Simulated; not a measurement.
# Fe2O4Au2, r2SCAN: a self-consistent calculation at fixed positions

Program: an electronic-structure code (development build), plane waves with its own PAW datasets. The cell is disordered. It was generated, and needn't be a real material.

## Input

Lengths are in Å, energies in eV and positions fractional. Keys for the starting density, mixing and convergence are left out.

```yaml
crystal:
  lattice:
    - [4.373797, -0.238415, -0.213431]
    - [0.006962, 4.699168, -0.140394]
    - [-0.143979, 0.482946, 4.93812]
  atoms:
    - { symbol: Fe, position: [0.370874, 0.056007, 0.295859] }
    - { symbol: Fe, position: [0.076959, 0.822334, 0.883525] }
    - { symbol: O, position: [0.905951, 0.96837, 0.459896] }
    - { symbol: O, position: [0.758071, 0.223627, 0.672333] }
    - { symbol: O, position: [0.855932, 0.588994, 0.552723] }
    - { symbol: O, position: [0.198207, 0.283102, 0.875554] }
    - { symbol: Au, position: [0.864419, 0.365866, 0.171635] }
    - { symbol: Au, position: [0.355071, 0.540442, 0.521804] }
kpoints:
  mp_grid: { grid: [4, 4, 4], shift: [0.5, 0.5, 0.5] }
magnetization:
  spin_polarized: false
scf:
  occupations: { method: fermi_dirac }
  lower_state_search: "off"
hamiltonian:
  pseudopotentials: { kind: paw }
  xc: r2scan
basis:
  ecutwfc: 500
```

## Result

- Free energy: -37552.0775 eV per cell, -4694.0097 eV per atom (its zero depends on the PAW datasets)
- Energy extrapolated to zero smearing: -37551.8853 eV per cell
- Valence electrons: 94
- k-points at the start of the run: 32
- Spin: not polarised

Electrons near each atom are the smooth valence density's integral over a sphere (radii in Å: Fe 1.40, O 0.95, Au 1.40). The spheres may overlap, only waves up to 11 Å⁻¹ are summed, and the values aren't ionic charges.

| Atom | Electrons |
|---|---|
| Fe 1 | 15.34 |
| Fe 2 | 15.23 |
| O 3 | 5.46 |
| O 4 | 5.40 |
| O 5 | 5.53 |
| O 6 | 5.50 |
| Au 7 | 17.89 |
| Au 8 | 17.94 |

Long-wave Fourier components of the smooth valence density, as its integral over the cell times exp(-iG·r), in electrons:

| h k l | d, Å | Re | Im |
|---|---|---|---|
| 0 0 1 | 4.937 | -10.5 | -6.85 |
| 0 1 0 | 4.686 | -5.74 | -6.57 |
| 1 0 0 | 4.366 | 12.6 | -9.43 |
| 0 1 1 | 3.512 | -6.26 | -6.81 |
| 1 0 -1 | 3.408 | 13.0 | -6.07 |
| 0 1 -1 | 3.296 | 20.2 | 1.09 |
| 1 -1 0 | 3.270 | -9.43 | -10.9 |
| 1 0 1 | 3.149 | 19.2 | 9.10 |
| 1 1 0 | 3.123 | 8.93 | -1.31 |
| 1 -1 -1 | 2.867 | -3.12 | -24.5 |
| 1 1 -1 | 2.657 | 15.2 | -20.7 |
| 1 1 1 | 2.622 | -19.7 | 6.29 |
| 1 -1 1 | 2.605 | -10.9 | 0.01 |
| 0 0 2 | 2.468 | 0.54 | 5.17 |

This state isn't known to be the ground state.
